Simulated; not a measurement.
# Rh4Tl4, PBE with spin-orbit coupling: a self-consistent calculation at fixed positions

Program: an electronic-structure code (development build), plane waves with its own PAW datasets. The cell is a known structure type with other elements put in, at an estimated volume. It was generated, and needn't be a real material.

## Input

Lengths are in Å, energies in eV and positions fractional. Keys for the starting density, mixing and convergence are left out.

```yaml
crystal:
  lattice:
    - [6.95788653, 0.0, 0.0]
    - [0.0, 6.42762417, 0.0]
    - [0.0, 0.0, 3.86969185]
  atoms:
    - { symbol: Rh, position: [0.166, 0.005, 0.25], spin: 1, spin_axis: [0.0, 0.0, 1.0] }
    - { symbol: Rh, position: [0.834, 0.995, 0.75], spin: 1, spin_axis: [0.0, 0.0, 1.0] }
    - { symbol: Rh, position: [0.666, 0.495, 0.75], spin: 1, spin_axis: [0.0, 0.0, 1.0] }
    - { symbol: Rh, position: [0.334, 0.505, 0.25], spin: 1, spin_axis: [0.0, 0.0, 1.0] }
    - { symbol: Tl, position: [0.575, 0.19, 0.25] }
    - { symbol: Tl, position: [0.425, 0.81, 0.75] }
    - { symbol: Tl, position: [0.075, 0.31, 0.75] }
    - { symbol: Tl, position: [0.925, 0.69, 0.25] }
kpoints:
  mp_grid: { grid: [3, 3, 5], shift: [0.0, 0.5, 0.5] }
magnetization:
  noncollinear: true
  spin_orbit: true
scf:
  occupations: { method: fermi_dirac, width: 0.1051 }
hamiltonian:
  pseudopotentials: { kind: paw_fr }
  xc: pbe
basis:
  ecutwfc: 420
```

## Result

- Free energy: -71536.2716 eV per cell, -8942.0339 eV per atom (its zero depends on the PAW datasets)
- Energy extrapolated to zero smearing: -71536.1357 eV per cell
- Valence electrons: 120
- k-points at the start of the run: 12
- Spin: spinor wavefunctions, with every site's spin moment under 0.01 μB

Electrons near each atom are the smooth valence density's integral over a sphere (radii in Å: Rh 1.40, Tl 1.40). The spheres may overlap, only waves up to 11 Å⁻¹ are summed, and the values aren't ionic charges.

| Atom | Electrons |
|---|---|
| Rh 1 | 16.05 |
| Rh 2 | 16.05 |
| Rh 3 | 16.05 |
| Rh 4 | 16.05 |
| Tl 5 | 11.37 |
| Tl 6 | 11.37 |
| Tl 7 | 11.37 |
| Tl 8 | 11.37 |

Long-wave Fourier components of the smooth valence density, as its integral over the cell times exp(-iG·r), in electrons:

| h k l | d, Å | Re | Im |
|---|---|---|---|
| 1 1 0 | 4.721 | 15.3 | 0.00 |
| 1 -1 0 | 4.721 | 15.3 | 0.00 |
| 2 0 0 | 3.479 | -4.89 | 0.00 |
| 1 0 1 | 3.382 | -26.4 | 0.00 |
| 1 0 -1 | 3.382 | 26.4 | 0.00 |
| 0 2 0 | 3.214 | 23.6 | 0.00 |
| 2 1 0 | 3.059 | -22.3 | 0.00 |
| 2 -1 0 | 3.059 | 22.3 | 0.00 |
| 1 1 1 | 2.993 | 22.1 | 0.00 |
| 1 1 -1 | 2.993 | -22.1 | 0.00 |
| 1 -1 1 | 2.993 | -22.1 | 0.00 |
| 1 -1 -1 | 2.993 | 22.1 | 0.00 |
| 1 2 0 | 2.918 | 6.13 | 0.00 |
| 1 -2 0 | 2.918 | -6.13 | 0.00 |

This state isn't known to be the ground state.
